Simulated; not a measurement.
# V2P2Na2O10, PBE: a self-consistent calculation at fixed positions

Program: an electronic-structure code (development build), plane waves with its own PAW datasets. The cell matches entry 1001468 of the Crystallography Open Database, at 1.034 times its volume per atom.

## Input

Lengths are in Å, energies in eV and positions fractional. Keys for the starting density, mixing and convergence are left out.

```yaml
crystal:
  lattice:
    - [6.603, 0.0, 0.0]
    - [0.0, 8.559448, 0.0]
    - [-3.071038, 0.0, 6.515366]
  atoms:
    - { symbol: V, position: [0.7464, 0.2617, 0.0285] }
    - { symbol: V, position: [0.2536, 0.7617, 0.9715] }
    - { symbol: P, position: [0.2495, 0.4344, 0.2487] }
    - { symbol: P, position: [0.7505, 0.9344, 0.7513] }
    - { symbol: Na, position: [0.2473, 0.4129, 0.7167] }
    - { symbol: Na, position: [0.7527, 0.9129, 0.2833] }
    - { symbol: O, position: [0.7486, 0.1793, 0.7472] }
    - { symbol: O, position: [0.2514, 0.6793, 0.2528] }
    - { symbol: O, position: [0.8479, 0.0392, 0.1301] }
    - { symbol: O, position: [0.1521, 0.5392, 0.8699] }
    - { symbol: O, position: [0.0612, 0.3282, 0.0919] }
    - { symbol: O, position: [0.9388, 0.8282, 0.9081] }
    - { symbol: O, position: [0.6439, 0.463, 0.8664] }
    - { symbol: O, position: [0.3561, 0.963, 0.1336] }
    - { symbol: O, position: [0.4282, 0.1793, 0.8994] }
    - { symbol: O, position: [0.5718, 0.6793, 0.1006] }
kpoints:
  mp_grid: { grid: [3, 2, 3], shift: [0.0, 0.0, 0.0] }
magnetization:
  spin_polarized: false
scf:
  occupations: { method: fermi_dirac }
  lower_state_search: "off"
hamiltonian:
  pseudopotentials: { kind: paw }
  xc: pbe
basis:
  ecutwfc: 420
```

## Result

- Free energy: -15967.6013 eV per cell, -997.9751 eV per atom (its zero depends on the PAW datasets)
- Energy extrapolated to zero smearing: -15967.4186 eV per cell
- Valence electrons: 114
- k-points at the start of the run: 10
- Spin: not polarised

Electrons near each atom are the smooth valence density's integral over a sphere (radii in Å: V 1.40, P 1.39, Na 1.40, O 0.95). The spheres may overlap, only waves up to 11 Å⁻¹ are summed, and the values aren't ionic charges.

| Atom | Electrons |
|---|---|
| V 1 | 12.17 |
| V 2 | 12.17 |
| P 3 | 5.09 |
| P 4 | 5.09 |
| Na 5 | 8.73 |
| Na 6 | 8.73 |
| O 7 | 5.38 |
| O 8 | 5.38 |
| O 9 | 5.48 |
| O 10 | 5.48 |
| O 11 | 5.75 |
| O 12 | 5.75 |
| O 13 | 5.35 |
| O 14 | 5.35 |
| O 15 | 5.35 |
| O 16 | 5.35 |

Long-wave Fourier components of the smooth valence density, as the integral over the cell of the density times exp(-iG·r), in electrons:

| h k l | d, Å | Re | Im |
|---|---|---|---|
| 0 0 1 | 6.515 | 53.3 | 0.00 |
| 1 0 0 | 5.973 | -0.81 | 0.00 |
| 1 0 -1 | 5.805 | -1.83 | 0.00 |
| 0 1 1 | 5.184 | 12.4 | -12.7 |
| 0 1 -1 | 5.184 | -12.4 | 12.7 |
| 1 1 0 | 4.898 | 16.2 | 22.1 |
| 1 -1 0 | 4.898 | -16.2 | 22.1 |
| 1 1 -1 | 4.804 | 30.2 | -4.02 |
| 1 -1 -1 | 4.804 | -30.2 | -4.02 |
| 0 2 0 | 4.280 | -9.18 | 11.7 |
| 1 0 1 | 3.688 | 3.44 | 0.00 |
| 0 2 1 | 3.577 | -16.5 | 0.48 |
| 0 2 -1 | 3.577 | -16.5 | 0.48 |
| 1 0 -2 | 3.571 | -1.67 | 0.00 |

This state isn't known to be the ground state.
